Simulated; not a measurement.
# YbSbO6Fe2, PBE: a self-consistent calculation at fixed positions

Program: an electronic-structure code (development build), plane waves with its own PAW datasets. The cell is a slab in vacuum. It was generated, and needn't be a real material.

## Input

Lengths are in Å, energies in eV and positions fractional. Keys for the starting density, mixing and convergence are left out.

```yaml
crystal:
  lattice:
    - [5.365086, 0.0, 0.0]
    - [0.131136, -7.677099, 0.0]
    - [0.0, 0.0, 15.155269]
  atoms:
    - { symbol: Yb, position: [0.64027, 0.116267, 0.14315], spin: 1.0 }
    - { symbol: Sb, position: [0.601317, 0.614236, 0.140346] }
    - { symbol: O, position: [0.628962, 0.851739, 0.142967] }
    - { symbol: O, position: [0.853714, 0.620948, 0.064797] }
    - { symbol: O, position: [0.594701, 0.386145, 0.133538] }
    - { symbol: O, position: [0.88846, 0.127322, 0.045512] }
    - { symbol: O, position: [0.333839, 0.107763, 0.042442] }
    - { symbol: O, position: [0.405013, 0.626071, 0.049039] }
    - { symbol: Fe, position: [0.129302, 0.88916, 0.139163], spin: 4.0 }
    - { symbol: Fe, position: [0.100678, 0.373315, 0.136427], spin: 4.0 }
kpoints:
  mp_grid: { grid: [4, 3, 1], shift: [0.0, 0.5, 0.0] }
magnetization:
  spin_polarized: true
scf:
  occupations: { method: fermi_dirac, width: 0.1114 }
hamiltonian:
  pseudopotentials: { kind: paw }
  xc: pbe
basis:
  ecutwfc: 420
```

## Result

- Free energy: -32628.1894 eV per cell, -3262.8189 eV per atom (its zero depends on the PAW datasets)
- Energy extrapolated to zero smearing: -32627.9892 eV per cell
- Valence electrons: 107
- k-points at the start of the run: 7
- Spin: collinear
- Total spin moment of the cell: about 9.6 μB

Electrons near each atom are the smooth valence density's integral over a sphere (radii in Å: Yb 1.40, Sb 1.40, O 0.95, Fe 1.40). The spheres may overlap, only waves up to 11 Å⁻¹ are summed, and the values aren't ionic charges. The spin moments are the program's own, from other spheres that don't overlap.

| Atom | Electrons | Spin moment, μB |
|---|---|---|
| Yb 1 | 22.56 | 0.49 |
| Sb 2 | 15.26 | 0.00 |
| O 3 | 5.76 | 0.03 |
| O 4 | 5.65 | 0.20 |
| O 5 | 5.81 | 0.03 |
| O 6 | 5.42 | 0.54 |
| O 7 | 5.31 | 0.78 |
| O 8 | 5.67 | 0.27 |
| Fe 9 | 14.59 | 3.44 |
| Fe 10 | 14.59 | 3.44 |

Long-wave Fourier components of the smooth valence density, as its integral over the cell times exp(-iG·r), in electrons:

| h k l | d, Å | Re | Im |
|---|---|---|---|
| 0 0 1 | 15.155 | 74.8 | -69.6 |
| 0 1 0 | 7.677 | 6.75 | -5.82 |
| 0 0 2 | 7.578 | 4.68 | -89.0 |
| 0 1 1 | 6.848 | 0.12 | -8.77 |
| 0 1 -1 | 6.848 | 7.97 | 0.95 |
| 0 1 2 | 5.393 | -6.40 | -4.74 |
| 0 1 -2 | 5.393 | 3.30 | 5.50 |
| 1 0 0 | 5.364 | -10.3 | 12.0 |
| 1 0 1 | 5.057 | 3.82 | 14.8 |
| 1 0 -1 | 5.057 | -16.0 | -0.87 |
| 0 0 3 | 5.052 | -49.2 | -51.7 |
| 1 1 0 | 4.433 | 3.63 | 0.57 |
| 1 0 2 | 4.378 | 14.1 | 5.00 |
| 1 0 -2 | 4.378 | -9.10 | -12.3 |

This state isn't known to be the ground state.
